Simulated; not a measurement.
# Hg2Ag2V2O8, a composed functional +U: a self-consistent calculation at fixed positions

Program: an electronic-structure code (development build), plane waves with its own PAW datasets. The cell matches entry 4308659 of the Crystallography Open Database, at 1.035 times its volume per atom.

## Input

Lengths are in Å, energies in eV and positions fractional. Keys for the starting density, mixing and convergence are left out.

```yaml
crystal:
  lattice:
    - [0.0, 5.63683, 0.0]
    - [5.027277, -2.818415, 0.0]
    - [0.572746, 0.0, -7.179751]
  atoms:
    - { symbol: Hg, position: [0.0005, 0.0, 0.5] }
    - { symbol: Hg, position: [0.9999, 0.0, 0.0] }
    - { symbol: Ag, position: [0.63863, 0.27806, 0.24478] }
    - { symbol: Ag, position: [0.36057, 0.72194, 0.75522] }
    - { symbol: V, position: [0.68256, 0.37192, 0.7516] }
    - { symbol: V, position: [0.31064, 0.62808, 0.2484] }
    - { symbol: O, position: [0.341, 0.282, 0.7685] }
    - { symbol: O, position: [0.059, 0.718, 0.2315] }
    - { symbol: O, position: [0.9223, 0.735, 0.738] }
    - { symbol: O, position: [0.1873, 0.265, 0.262] }
    - { symbol: O, position: [0.4965, 0.751, 0.4481] }
    - { symbol: O, position: [0.7455, 0.249, 0.5519] }
    - { symbol: O, position: [0.7728, 0.2396, 0.949] }
    - { symbol: O, position: [0.5332, 0.7604, 0.051] }
kpoints:
  mp_grid: { grid: [4, 4, 3], shift: [0.0, 0.0, 0.0] }
magnetization:
  spin_polarized: false
scf:
  occupations: { method: fermi_dirac, width: 0.0151 }
  lower_state_search: "off"
hamiltonian:
  pseudopotentials: { kind: paw }
  xc:
    exchange: { pbe: { weight: 1.0, kappa: 1.177, mu: 0.1731 } }
    correlation: pbesol
  hubbard:
    projectors: all-electron-ortho-atomic
    sites: [{ species: V, l: d, u_eff: 5.64 }]
basis:
  ecutwfc: 420
```

## Result

- Free energy: -52968.3440 eV per cell, -3783.4531 eV per atom (its zero depends on the PAW datasets)
- Energy extrapolated to zero smearing: -52968.3440 eV per cell
- Valence electrons: 152
- k-points at the start of the run: 17
- Spin: not polarised

Electrons near each atom are the smooth valence density's integral over a sphere (radii in Å: Hg 1.40, Ag 1.40, V 1.40, O 0.95). The spheres may overlap, only waves up to 11 Å⁻¹ are summed, and the values aren't ionic charges.

| Atom | Electrons |
|---|---|
| Hg 1 | 18.52 |
| Hg 2 | 18.40 |
| Ag 3 | 17.86 |
| Ag 4 | 17.86 |
| V 5 | 13.98 |
| V 6 | 13.98 |
| O 7 | 5.65 |
| O 8 | 5.65 |
| O 9 | 5.65 |
| O 10 | 5.65 |
| O 11 | 5.62 |
| O 12 | 5.62 |
| O 13 | 5.64 |
| O 14 | 5.64 |

Eigenvalues of the Hubbard occupation matrices (for one spin):

- V 5 3d: 0.28 0.28 0.33 0.35 0.36
- V 6 3d: 0.28 0.28 0.33 0.35 0.36

Long-wave Fourier components of the smooth valence density, as the integral over the cell of the density times exp(-iG·r), in electrons:

| h k l | d, Å | Re | Im |
|---|---|---|---|
| 0 0 1 | 7.180 | 1.85 | 0.00 |
| 0 1 0 | 5.011 | 10.3 | 0.00 |
| 1 0 0 | 4.913 | 2.78 | 2.54 |
| 1 -1 0 | 4.913 | 2.78 | 2.54 |
| 0 1 1 | 4.272 | -9.18 | 0.00 |
| 1 0 1 | 4.130 | -2.49 | -1.27 |
| 1 -1 -1 | 4.130 | -2.49 | -1.27 |
| 1 0 -1 | 3.983 | 2.43 | 2.43 |
| 1 -1 1 | 3.983 | 2.43 | 2.43 |
| 0 1 -1 | 3.964 | 9.09 | 0.00 |
| 0 0 2 | 3.590 | -21.6 | 0.00 |
| 0 1 2 | 3.035 | 45.9 | 0.00 |
| 1 0 2 | 2.954 | 36.2 | 13.5 |
| 1 -1 -2 | 2.954 | 36.2 | 13.5 |

This state isn't known to be the ground state.
